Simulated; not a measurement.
# Bi2H2Zn, a composed functional: a self-consistent calculation at fixed positions

Program: an electronic-structure code (development build), plane waves with its own PAW datasets. The cell is a known structure type with other elements put in, then strained and with its atoms displaced. It was generated, and needn't be a real material.

## Input

Lengths are in Å, energies in eV and positions fractional. Keys for the starting density, mixing and convergence are left out.

```yaml
crystal:
  lattice:
    - [4.313918, 0.064626, -0.12628]
    - [-2.100991, 3.544713, 0.045625]
    - [-0.202468, -0.032427, 6.823662]
  atoms:
    - { symbol: Bi, position: [0.365401, 0.715006, 0.356659] }
    - { symbol: Bi, position: [0.639491, 0.315104, 0.649379] }
    - { symbol: H, position: [0.356376, 0.696688, 0.789066] }
    - { symbol: H, position: [0.683964, 0.352188, 0.245968] }
    - { symbol: Zn, position: [0.933634, 0.97414, 0.012839] }
kpoints:
  mp_grid: { grid: [5, 5, 3], shift: [0.0, 0.0, 0.0] }
magnetization:
  spin_polarized: false
scf:
  occupations: { method: fermi_dirac }
  lower_state_search: "off"
hamiltonian:
  pseudopotentials: { kind: paw }
  xc: { exchange: r2scan, correlation: pbe }
basis:
  ecutwfc: 500
```

## Result

- Free energy: -28171.3060 eV per cell, -5634.2612 eV per atom (its zero depends on the PAW datasets)
- Energy extrapolated to zero smearing: -28171.2731 eV per cell
- Valence electrons: 44
- k-points at the start of the run: 38
- Spin: not polarised

Electrons near each atom are the smooth valence density's integral over a sphere (radii in Å: Bi 1.40, H 0.66, Zn 1.40). The spheres may overlap, only waves up to 11 Å⁻¹ are summed, and the values aren't ionic charges.

| Atom | Electrons |
|---|---|
| Bi 1 | 12.73 |
| Bi 2 | 12.73 |
| H 3 | 0.52 |
| H 4 | 0.53 |
| Zn 5 | 10.80 |

Long-wave Fourier components of the smooth valence density, as its integral over the cell times exp(-iG·r), in electrons:

| h k l | d, Å | Re | Im |
|---|---|---|---|
| 0 0 1 | 6.815 | -4.44 | -0.62 |
| 1 0 0 | 3.740 | -4.85 | 4.05 |
| 1 -1 0 | 3.641 | -1.66 | 1.53 |
| 0 1 0 | 3.576 | 2.62 | 2.14 |
| 0 0 2 | 3.407 | 2.74 | -0.97 |
| 1 0 -1 | 3.358 | 24.0 | 4.33 |
| 1 -1 -1 | 3.274 | 3.25 | 2.45 |
| 1 0 1 | 3.205 | 5.83 | 2.72 |
| 0 1 -1 | 3.177 | 0.15 | 2.76 |
| 0 1 1 | 3.155 | 22.8 | -0.71 |
| 1 -1 1 | 3.152 | 23.6 | 2.59 |
| 1 0 -2 | 2.591 | -0.65 | 4.08 |
| 1 -1 -2 | 2.546 | 20.1 | 4.75 |
| 0 1 -2 | 2.477 | 20.3 | 1.74 |

This state isn't known to be the ground state.
